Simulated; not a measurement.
# In2ZnTe4, a composed functional: a self-consistent calculation at fixed positions

Program: an electronic-structure code (development build), plane waves with its own PAW datasets. The cell is strained, with displaced atoms. It was generated, and needn't be a real material.

## Input

Lengths are in Å, energies in eV and positions fractional. Keys for the starting density, mixing and convergence are left out.

```yaml
crystal:
  lattice:
    - [-0.079678, 6.114135, 0.237483]
    - [5.779438, -0.079678, -0.127608]
    - [2.977446, 2.779823, -6.217225]
  atoms:
    - { symbol: In, position: [0.488732, 0.507352, 0.986106] }
    - { symbol: In, position: [0.758004, 0.265824, 0.4932] }
    - { symbol: Zn, position: [0.986568, 0.984826, 0.013183] }
    - { symbol: Te, position: [0.375281, 0.364209, 0.761548] }
    - { symbol: Te, position: [0.61948, 0.13677, 0.252755] }
    - { symbol: Te, position: [0.868726, 0.871063, 0.761215] }
    - { symbol: Te, position: [0.148972, 0.629322, 0.246247] }
kpoints:
  mp_grid: { grid: [3, 4, 3], shift: [0.5, 0.5, 0.0] }
magnetization:
  spin_polarized: false
scf:
  occupations: { method: fermi_dirac }
  lower_state_search: "off"
hamiltonian:
  pseudopotentials: { kind: paw }
  xc: { exchange: { rpbe: 0.19, b88: 0.81 }, correlation: lda }
basis:
  ecutwfc: 420
```

## Result

- Free energy: -42936.1071 eV per cell, -6133.7296 eV per atom (its zero depends on the PAW datasets)
- Energy extrapolated to zero smearing: -42936.1070 eV per cell
- Valence electrons: 102
- k-points at the start of the run: 18
- Spin: not polarised

Electrons near each atom are the smooth valence density's integral over a sphere (radii in Å: In 1.40, Zn 1.40, Te 1.40). The spheres may overlap, only waves up to 11 Å⁻¹ are summed, and the values aren't ionic charges.

| Atom | Electrons |
|---|---|
| In 1 | 11.87 |
| In 2 | 11.71 |
| Zn 3 | 11.30 |
| Te 4 | 14.38 |
| Te 5 | 14.35 |
| Te 6 | 14.37 |
| Te 7 | 14.33 |

Long-wave Fourier components of the smooth valence density, as its integral over the cell times exp(-iG·r), in electrons:

| h k l | d, Å | Re | Im |
|---|---|---|---|
| 0 0 1 | 6.254 | 12.8 | -0.46 |
| 1 0 0 | 5.654 | -1.93 | 9.55 |
| 0 1 1 | 5.326 | 0.11 | 11.4 |
| 1 0 1 | 5.326 | -1.72 | -11.1 |
| 0 1 0 | 5.163 | -1.16 | -9.63 |
| 1 -1 0 | 4.245 | 9.72 | 0.06 |
| 1 1 1 | 4.143 | 9.35 | 0.68 |
| 1 -1 -1 | 3.656 | 27.6 | -42.9 |
| 1 0 -1 | 3.570 | 1.54 | -8.29 |
| 1 1 0 | 3.490 | 26.8 | 43.0 |
| 0 1 2 | 3.448 | 1.32 | -8.76 |
| 1 1 2 | 3.419 | 21.9 | -40.7 |
| 1 -1 1 | 3.385 | 27.5 | 43.1 |
| 1 0 2 | 3.327 | 1.69 | 5.67 |

This state isn't known to be the ground state.
